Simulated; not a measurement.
# CoMo2B2, PBE: a self-consistent calculation at fixed positions

Program: an electronic-structure code (development build), plane waves with its own PAW datasets. The cell is a known structure type with other elements put in, then strained and with its atoms displaced. It was generated, and needn't be a real material.

## Input

Lengths are in Å, energies in eV and positions fractional. Keys for the starting density, mixing and convergence are left out.

```yaml
crystal:
  lattice:
    - [0.006019, -0.033207, 3.137062]
    - [3.561207, -2.226305, 1.599085]
    - [3.596041, 2.289634, -1.585682]
  atoms:
    - { symbol: Co, position: [0.02012, 0.98247, 0.998633] }
    - { symbol: Mo, position: [0.499461, 0.70505, 0.708442] }
    - { symbol: Mo, position: [0.484525, 0.303402, 0.295374] }
    - { symbol: B, position: [0.788045, 0.704017, 0.30469] }
    - { symbol: B, position: [0.173384, 0.295949, 0.697331] }
kpoints:
  mp_grid: { grid: [7, 5, 5], shift: [0.0, 0.0, 0.0] }
magnetization:
  spin_polarized: false
scf:
  occupations: { method: fermi_dirac, width: 0.0178 }
  lower_state_search: "off"
hamiltonian:
  pseudopotentials: { kind: paw }
  xc: pbe
basis:
  ecutwfc: 420
```

## Result

- Free energy: -15352.2807 eV per cell, -3070.4561 eV per atom (its zero depends on the PAW datasets)
- Energy extrapolated to zero smearing: -15352.2782 eV per cell
- Valence electrons: 51
- k-points at the start of the run: 88
- Spin: not polarised

Electrons near each atom are the smooth valence density's integral over a sphere (radii in Å: Co 1.39, Mo 1.40, B 1.15). The spheres may overlap, only waves up to 11 Å⁻¹ are summed, and the values aren't ionic charges.

| Atom | Electrons |
|---|---|
| Co 1 | 17.74 |
| Mo 2 | 13.03 |
| Mo 3 | 13.03 |
| B 4 | 3.34 |
| B 5 | 3.30 |

Long-wave Fourier components of the smooth valence density, as its integral over the cell times exp(-iG·r), in electrons:

| h k l | d, Å | Re | Im |
|---|---|---|---|
| 0 0 1 | 3.829 | 7.63 | 0.18 |
| 0 1 0 | 3.768 | 7.07 | 1.70 |
| 0 1 1 | 3.578 | 1.95 | 2.20 |
| 1 1 0 | 2.877 | 13.6 | -0.46 |
| 1 0 -1 | 2.868 | 14.3 | -1.74 |
| 1 1 -1 | 2.596 | -0.78 | -0.69 |
| 1 0 0 | 2.544 | -0.47 | -2.01 |
| 0 1 -1 | 2.241 | 19.7 | 0.91 |
| 0 1 2 | 2.122 | 16.7 | 0.91 |
| 1 0 -2 | 2.108 | 18.1 | -0.80 |
| 1 2 0 | 2.094 | 18.0 | 0.93 |
| 0 2 1 | 2.090 | 16.6 | 1.79 |
| 1 1 1 | 2.087 | 18.4 | 0.07 |
| 1 -1 -1 | 2.060 | 17.1 | -1.69 |

This state isn't known to be the ground state.
